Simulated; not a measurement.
# S6P2Tl2, a composed functional: a self-consistent calculation at fixed positions

Program: an electronic-structure code (development build), plane waves with its own PAW datasets. The cell is a crystal's, with a point defect. It was generated, and needn't be a real material. It carries a charge of -1 e.

## Input

Lengths are in Å, energies in eV and positions fractional. Keys for the starting density, mixing and convergence are left out.

```yaml
crystal:
  lattice:
    - [-0.00936, 6.848465, 0.004565]
    - [3.799029, -3.426631, 4.309131]
    - [3.87868, 3.415859, -4.387413]
  atoms:
    - { symbol: S, position: [0.502249, 0.299547, 0.299325] }
    - { symbol: P, position: [0.503999, 0.69481, 0.700462] }
    - { symbol: S, position: [0.343971, 0.333438, 0.649356] }
    - { symbol: P, position: [0.672541, 0.660909, 0.326554] }
    - { symbol: Tl, position: [0.996875, 0.726852, 0.738591] }
    - { symbol: Tl, position: [0.005643, 0.269578, 0.272076] }
    - { symbol: S, position: [0.455965, 0.216832, 0.784324] }
    - { symbol: S, position: [0.980884, 0.213777, 0.777742] }
    - { symbol: S, position: [0.541173, 0.775593, 0.214077] }
    - { symbol: S, position: [0.02323, 0.772463, 0.227686] }
kpoints:
  mp_grid: { grid: [4, 3, 3], shift: [0.5, 0.0, 0.0] }
magnetization:
  spin_polarized: false
scf:
  occupations: { method: gaussian, width: 0.1149 }
  lower_state_search: "off"
hamiltonian:
  pseudopotentials: { kind: paw }
  xc: { exchange: { rpbe: 0.73, rpw86: 0.27 }, correlation: pbe }
total_charge: -1
basis:
  ecutwfc: 420
```

## Result

- Free energy: -29919.9466 eV per cell, -2991.9947 eV per atom (its zero depends on the PAW datasets)
- Energy extrapolated to zero smearing: -29919.9329 eV per cell
- Valence electrons: 73
- k-points at the start of the run: 18
- Spin: not polarised

Electrons near each atom are the smooth valence density's integral over a sphere (radii in Å: S 1.32, P 1.39, Tl 1.40). The spheres may overlap, only waves up to 11 Å⁻¹ are summed, and the values aren't ionic charges.

| Atom | Electrons |
|---|---|
| S 1 | 5.72 |
| P 2 | 4.87 |
| S 3 | 6.40 |
| P 4 | 5.97 |
| Tl 5 | 11.18 |
| Tl 6 | 11.17 |
| S 7 | 5.53 |
| S 8 | 5.52 |
| S 9 | 5.56 |
| S 10 | 5.60 |

Long-wave Fourier components of the smooth valence density, as the integral over the cell of the density times exp(-iG·r), in electrons:

| h k l | d, Å | Re | Im |
|---|---|---|---|
| 0 0 1 | 5.815 | -5.71 | -0.33 |
| 0 1 0 | 5.699 | -6.37 | -1.64 |
| 1 0 0 | 5.385 | 8.51 | -0.78 |
| 1 -1 1 | 5.378 | 8.27 | 0.52 |
| 1 -1 0 | 5.117 | 9.45 | -1.53 |
| 1 0 1 | 5.103 | 8.19 | 1.16 |
| 0 1 -1 | 4.350 | 7.56 | 1.31 |
| 0 1 1 | 3.838 | -1.26 | 1.71 |
| 2 -1 1 | 3.424 | 13.0 | -0.87 |
| 1 0 -1 | 3.338 | -2.89 | 0.10 |
| 1 -1 2 | 3.331 | -2.23 | 0.20 |
| 1 -2 1 | 3.291 | -2.85 | -1.23 |
| 1 1 0 | 3.290 | -3.77 | 1.52 |
| 1 -1 -1 | 3.148 | -12.5 | -0.30 |

This state isn't known to be the ground state.
